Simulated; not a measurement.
# Ir2Nb2, PBE: a self-consistent calculation at fixed positions

Program: an electronic-structure code (development build), plane waves with its own PAW datasets. The cell matches entry 1538113 of the Crystallography Open Database, at 0.973 times its volume per atom.

## Input

Lengths are in Å, energies in eV and positions fractional. Keys for the starting density, mixing and convergence are left out.

```yaml
crystal:
  lattice:
    - [3.99490165, 0.0, 0.0]
    - [0.0, 3.99490165, 0.0]
    - [0.0, 0.0, 3.82642403]
  atoms:
    - { symbol: Ir, position: [0.5, 0.5, 0.0], spin: 1.0 }
    - { symbol: Ir, position: [0.0, 0.0, 0.0], spin: 1.0 }
    - { symbol: Nb, position: [0.0, 0.5, 0.5], spin: 1.0 }
    - { symbol: Nb, position: [0.5, 0.0, 0.5], spin: 1.0 }
kpoints:
  mp_grid: { grid: [5, 5, 5], shift: [0.5, 0.5, 0.0] }
magnetization:
  spin_polarized: true
scf:
  occupations: { method: gaussian, width: 0.0258 }
hamiltonian:
  pseudopotentials: { kind: paw }
  xc: pbe
basis:
  ecutwfc: 420
```

## Result

- Free energy: -32977.2257 eV per cell, -8244.3064 eV per atom (its zero depends on the PAW datasets)
- Energy extrapolated to zero smearing: -32977.2246 eV per cell
- Valence electrons: 60
- k-points at the start of the run: 18
- Spin: collinear
- Total spin moment of the cell: about 0.1 μB

Electrons near each atom are the smooth valence density's integral over a sphere (radii in Å: Ir 1.40, Nb 1.40). The spheres may overlap, only waves up to 11 Å⁻¹ are summed, and the values aren't ionic charges. The spin moments are the program's own, from other spheres that don't overlap.

| Atom | Electrons | Spin moment, μB |
|---|---|---|
| Ir 1 | 16.26 | 0.01 |
| Ir 2 | 16.26 | 0.01 |
| Nb 3 | 11.67 | 0.04 |
| Nb 4 | 11.67 | 0.04 |

Long-wave Fourier components of the smooth valence density, as its integral over the cell times exp(-iG·r), in electrons:

| h k l | d, Å | Re | Im |
|---|---|---|---|
| 0 0 1 | 3.826 | 7.11 | 0.00 |
| 1 1 0 | 2.825 | 6.07 | 0.00 |
| 1 -1 0 | 2.825 | 6.07 | 0.00 |
| 1 1 1 | 2.273 | 23.3 | 0.00 |
| 1 1 -1 | 2.273 | 23.3 | 0.00 |
| 1 -1 1 | 2.273 | 23.3 | 0.00 |
| 1 -1 -1 | 2.273 | 23.3 | 0.00 |
| 0 2 0 | 1.998 | 18.6 | 0.00 |
| 2 0 0 | 1.998 | 18.6 | 0.00 |
| 0 0 2 | 1.913 | 17.1 | 0.00 |
| 0 2 1 | 1.771 | 3.15 | 0.00 |
| 0 2 -1 | 1.771 | 3.15 | 0.00 |
| 2 0 1 | 1.771 | 3.15 | 0.00 |
| 2 0 -1 | 1.771 | 3.15 | 0.00 |

This state isn't known to be the ground state.
